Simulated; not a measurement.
# Sc2Ge2Au2, PBE: a self-consistent calculation at fixed positions

Program: an electronic-structure code (development build), plane waves with its own PAW datasets. The cell is disordered. It was generated, and needn't be a real material.

## Input

Lengths are in Å, energies in eV and positions fractional. Keys for the starting density, mixing and convergence are left out.

```yaml
crystal:
  lattice:
    - [5.319045, 0.040613, 0.007324]
    - [1.170471, 4.647199, 0.344731]
    - [-0.631872, 0.064783, 4.847814]
  atoms:
    - { symbol: Sc, position: [0.872623, 0.643749, 0.908457] }
    - { symbol: Sc, position: [0.750473, 0.031108, 0.370503] }
    - { symbol: Ge, position: [0.426728, 0.657886, 0.31182] }
    - { symbol: Ge, position: [0.152607, 0.066871, 0.990103] }
    - { symbol: Au, position: [0.526801, 0.278498, 0.826181] }
    - { symbol: Au, position: [0.095194, 0.396687, 0.452824] }
kpoints:
  mp_grid: { grid: [4, 4, 4], shift: [0.0, 0.5, 0.0] }
magnetization:
  spin_polarized: false
scf:
  occupations: { method: fermi_dirac }
  lower_state_search: "off"
hamiltonian:
  pseudopotentials: { kind: paw }
  xc: pbe
basis:
  ecutwfc: 420
```

## Result

- Free energy: -39162.1793 eV per cell, -6527.0299 eV per atom (its zero depends on the PAW datasets)
- Energy extrapolated to zero smearing: -39162.1157 eV per cell
- Valence electrons: 88
- k-points at the start of the run: 32
- Spin: not polarised

Electrons near each atom are the smooth valence density's integral over a sphere (radii in Å: Sc 1.40, Ge 1.40, Au 1.40). The spheres may overlap, only waves up to 11 Å⁻¹ are summed, and the values aren't ionic charges.

| Atom | Electrons |
|---|---|
| Sc 1 | 9.55 |
| Sc 2 | 9.54 |
| Ge 3 | 12.95 |
| Ge 4 | 13.00 |
| Au 5 | 17.95 |
| Au 6 | 17.98 |

Long-wave Fourier components of the smooth valence density, as the integral over the cell of the density times exp(-iG·r), in electrons:

| h k l | d, Å | Re | Im |
|---|---|---|---|
| 1 0 0 | 5.094 | -0.28 | -6.45 |
| 0 0 1 | 4.830 | 0.94 | -2.53 |
| 0 1 0 | 4.633 | -7.64 | -14.4 |
| 1 1 0 | 3.982 | -3.85 | 4.47 |
| 1 0 -1 | 3.792 | 2.77 | 4.12 |
| 0 1 1 | 3.501 | 25.8 | -0.90 |
| 1 0 1 | 3.275 | -7.71 | -2.14 |
| 0 1 -1 | 3.205 | -1.15 | -0.17 |
| 1 1 -1 | 3.132 | 16.0 | -0.75 |
| 1 -1 0 | 3.054 | 5.27 | 3.98 |
| 1 1 1 | 3.016 | -4.11 | -10.5 |
| 1 -1 -1 | 2.770 | -16.4 | -33.6 |
| 2 0 0 | 2.547 | 9.77 | -8.32 |
| 2 1 0 | 2.527 | -37.2 | -11.4 |

This state isn't known to be the ground state.
